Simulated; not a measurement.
# Se2CrCu, PBE: a self-consistent calculation at fixed positions

Program: an electronic-structure code (development build), plane waves with its own PAW datasets. The cell matches entry 1534299 of the Crystallography Open Database, at 1.023 times its volume per atom.

## Input

Lengths are in Å, energies in eV and positions fractional. Keys for the starting density, mixing and convergence are left out.

```yaml
crystal:
  lattice:
    - [3.703482, 0.0, 0.0]
    - [-1.851741, 3.20731, 0.0]
    - [-1.851741, 1.069103, 6.50494]
  atoms:
    - { symbol: Se, position: [0.261, 0.739, 0.783] }
    - { symbol: Cr, position: [0.0, 0.0, 0.0] }
    - { symbol: Cu, position: [0.144, 0.856, 0.432] }
    - { symbol: Se, position: [0.739, 0.261, 0.217] }
kpoints:
  mp_grid: { grid: [6, 6, 3], shift: [0.5, 0.5, 0.5] }
magnetization:
  spin_polarized: false
scf:
  occupations: { method: fermi_dirac }
  lower_state_search: "off"
hamiltonian:
  pseudopotentials: { kind: paw }
  xc: pbe
basis:
  ecutwfc: 420
```

## Result

- Free energy: -20941.3778 eV per cell, -5235.3445 eV per atom (its zero depends on the PAW datasets)
- Energy extrapolated to zero smearing: -20941.2714 eV per cell
- Valence electrons: 65
- k-points at the start of the run: 33
- Spin: not polarised

Electrons near each atom are the smooth valence density's integral over a sphere (radii in Å: Se 1.40, Cr 1.40, Cu 1.40). The spheres may overlap, only waves up to 11 Å⁻¹ are summed, and the values aren't ionic charges.

| Atom | Electrons |
|---|---|
| Se 1 | 15.13 |
| Cr 2 | 13.27 |
| Cu 3 | 18.53 |
| Se 4 | 15.16 |

Long-wave Fourier components of the smooth valence density, as its integral over the cell times exp(-iG·r), in electrons:

| h k l | d, Å | Re | Im |
|---|---|---|---|
| 0 0 1 | 6.505 | 2.45 | -7.32 |
| 0 0 2 | 3.252 | -1.21 | 11.3 |
| 0 1 0 | 3.165 | 17.3 | 11.7 |
| 1 0 0 | 3.165 | 17.3 | -11.7 |
| 1 -1 -1 | 3.165 | 17.3 | 11.7 |
| 0 1 1 | 3.047 | -15.7 | -14.2 |
| 1 0 -1 | 3.047 | -15.7 | 14.2 |
| 1 -1 0 | 3.047 | -15.8 | -14.2 |
| 0 1 -1 | 2.680 | 15.7 | -6.33 |
| 1 0 1 | 2.680 | 15.7 | 6.33 |
| 1 -1 -2 | 2.680 | 15.7 | -6.33 |
| 0 1 2 | 2.478 | -0.78 | 12.9 |
| 1 0 -2 | 2.478 | -0.78 | -12.9 |
| 1 -1 1 | 2.478 | -0.78 | 12.9 |

This state isn't known to be the ground state.
